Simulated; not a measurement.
# Cr5N5, r2SCAN: a self-consistent calculation at fixed positions

Program: an electronic-structure code (development build), plane waves with its own PAW datasets. The cell is a slab in vacuum. It was generated, and needn't be a real material.

## Input

Lengths are in Å, energies in eV and positions fractional. Keys for the starting density, mixing and convergence are left out.

```yaml
crystal:
  lattice:
    - [2.971362, 0.0, 0.0]
    - [1.550566, 2.559159, 0.0]
    - [0.0, 0.0, 23.666528]
  atoms:
    - { symbol: Cr, position: [0.267326, 0.232777, 0.07654], spin: 3.0 }
    - { symbol: Cr, position: [0.613573, 0.549641, 0.178702], spin: 3.0 }
    - { symbol: Cr, position: [0.980508, 0.872958, 0.278523], spin: 3.0 }
    - { symbol: Cr, position: [0.321859, 0.18233, 0.382014], spin: 3.0 }
    - { symbol: Cr, position: [0.690481, 0.476275, 0.486181], spin: 3.0 }
    - { symbol: "N", position: [0.598284, 0.571183, 0.027636] }
    - { symbol: "N", position: [0.941019, 0.891062, 0.126505] }
    - { symbol: "N", position: [0.303324, 0.206552, 0.229566] }
    - { symbol: "N", position: [0.65149, 0.516446, 0.333866] }
    - { symbol: "N", position: [0.003622, 0.825746, 0.434718] }
kpoints:
  mp_grid: { grid: [7, 7, 1], shift: [0.5, 0.0, 0.0] }
magnetization:
  spin_polarized: true
scf:
  occupations: { method: fermi_dirac }
hamiltonian:
  pseudopotentials: { kind: paw }
  xc: r2scan
basis:
  ecutwfc: 500
```

## Result

- Free energy: -18841.2909 eV per cell, -1884.1291 eV per atom (its zero depends on the PAW datasets)
- Energy extrapolated to zero smearing: -18841.2326 eV per cell
- Valence electrons: 95
- k-points at the start of the run: 25
- Spin: collinear
- Total spin moment of the cell: about 2.8 μB

Electrons near each atom are the smooth valence density's integral over a sphere (radii in Å: Cr 1.40, N 1.02). The spheres may overlap, only waves up to 11 Å⁻¹ are summed, and the values aren't ionic charges. The spin moments are the program's own, from other spheres that don't overlap.

| Atom | Electrons | Spin moment, μB |
|---|---|---|
| Cr 1 | 13.89 | 2.14 |
| Cr 2 | 13.86 | -2.33 |
| Cr 3 | 13.82 | 2.40 |
| Cr 4 | 13.91 | -2.29 |
| Cr 5 | 13.31 | 2.92 |
| N 6 | 4.59 | -0.76 |
| N 7 | 5.03 | -0.09 |
| N 8 | 5.07 | -0.03 |
| N 9 | 5.03 | 0.01 |
| N 10 | 5.00 | -0.06 |

Long-wave Fourier components of the smooth valence density, as its integral over the cell times exp(-iG·r), in electrons:

| h k l | d, Å | Re | Im |
|---|---|---|---|
| 0 0 1 | 23.666 | -6.23 | -58.7 |
| 0 0 2 | 11.833 | 1.83 | -1.01 |
| 0 0 3 | 7.889 | -6.92 | -18.2 |
| 0 0 4 | 5.917 | 2.05 | -1.06 |
| 0 0 5 | 4.733 | -6.85 | -10.1 |
| 0 0 6 | 3.944 | 0.94 | -2.71 |
| 0 0 7 | 3.381 | -10.3 | -4.42 |
| 0 0 8 | 2.958 | 2.40 | -2.41 |
| 0 0 9 | 2.630 | -21.9 | -0.81 |
| 1 1 0 | 2.598 | -0.31 | -7.27 |
| 1 1 1 | 2.582 | -4.45 | 1.14 |
| 1 1 -1 | 2.582 | -4.46 | 1.03 |
| 0 1 0 | 2.559 | -7.09 | -5.37 |
| 0 1 1 | 2.544 | 0.61 | -1.38 |

This state isn't known to be the ground state.
